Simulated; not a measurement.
# LiBa2OsO6, revPBE: a self-consistent calculation at fixed positions

Program: an electronic-structure code (development build), plane waves with its own PAW datasets. The cell is a slab in vacuum. It was generated, and needn't be a real material.

## Input

Lengths are in Å, energies in eV and positions fractional. Keys for the starting density, mixing and convergence are left out.

```yaml
crystal:
  lattice:
    - [5.983142, 0.0, 0.0]
    - [3.197355, -5.176576, 0.0]
    - [0.0, 0.0, 20.66606126]
  atoms:
    - { symbol: Li, position: [0.691387, 0.724375, 0.52396824] }
    - { symbol: Ba, position: [0.373089, 0.374949, 0.47097071] }
    - { symbol: Ba, position: [0.018192, 0.068625, 0.58338312] }
    - { symbol: Os, position: [0.045305, 0.040587, 0.41130237] }
    - { symbol: O, position: [0.877465, 0.357762, 0.46781938] }
    - { symbol: O, position: [0.514585, 0.558545, 0.58821398] }
    - { symbol: O, position: [0.502945, 0.095478, 0.58545406] }
    - { symbol: O, position: [0.882101, 0.886184, 0.46535382] }
    - { symbol: O, position: [0.347319, 0.897635, 0.46769907] }
    - { symbol: O, position: [0.051636, 0.550412, 0.58869763] }
kpoints:
  mp_grid: { grid: [4, 4, 1], shift: [0.5, 0.0, 0.0] }
magnetization:
  spin_polarized: false
scf:
  occupations: { method: methfessel_paxton, width: 0.1343 }
  lower_state_search: "off"
hamiltonian:
  pseudopotentials: { kind: paw }
  xc: revpbe
efield:
  axis: 3
  dipole_correction: true
  amplitude: -0.067
basis:
  ecutwfc: 420
```

## Result

- Free energy: -26916.4576 eV per cell, -2691.6458 eV per atom (its zero depends on the PAW datasets)
- Energy extrapolated to zero smearing: -26916.4476 eV per cell
- Valence electrons: 75
- k-points at the start of the run: 8
- Spin: not polarised

Electrons near each atom are the smooth valence density's integral over a sphere (radii in Å: Li 1.40, Ba 1.40, Os 1.40, O 0.95). The spheres may overlap, only waves up to 11 Å⁻¹ are summed, and the values aren't ionic charges.

| Atom | Electrons |
|---|---|
| Li 1 | 2.82 |
| Ba 2 | 7.34 |
| Ba 3 | 7.31 |
| Os 4 | 14.77 |
| O 5 | 5.51 |
| O 6 | 5.31 |
| O 7 | 5.31 |
| O 8 | 5.51 |
| O 9 | 5.55 |
| O 10 | 5.28 |

Long-wave Fourier components of the smooth valence density, as its integral over the cell times exp(-iG·r), in electrons:

| h k l | d, Å | Re | Im |
|---|---|---|---|
| 0 0 1 | 20.666 | -67.1 | 1.00 |
| 0 0 2 | 10.333 | 46.4 | -0.69 |
| 0 0 3 | 6.889 | -20.3 | -1.75 |
| 1 1 0 | 5.269 | 11.8 | -6.14 |
| 0 1 0 | 5.177 | 12.5 | -4.93 |
| 0 0 4 | 5.167 | -2.74 | 6.27 |
| 1 1 1 | 5.105 | -13.5 | -0.46 |
| 1 1 -1 | 5.105 | -6.08 | 10.9 |
| 1 0 0 | 5.090 | 12.3 | -4.77 |
| 0 1 1 | 5.021 | -11.9 | -3.07 |
| 0 1 -1 | 5.021 | -9.37 | 11.3 |
| 1 0 1 | 4.943 | -11.6 | -2.83 |
| 1 0 -1 | 4.943 | -8.90 | 10.6 |
| 1 1 2 | 4.694 | 10.8 | 6.53 |

This state isn't known to be the ground state.
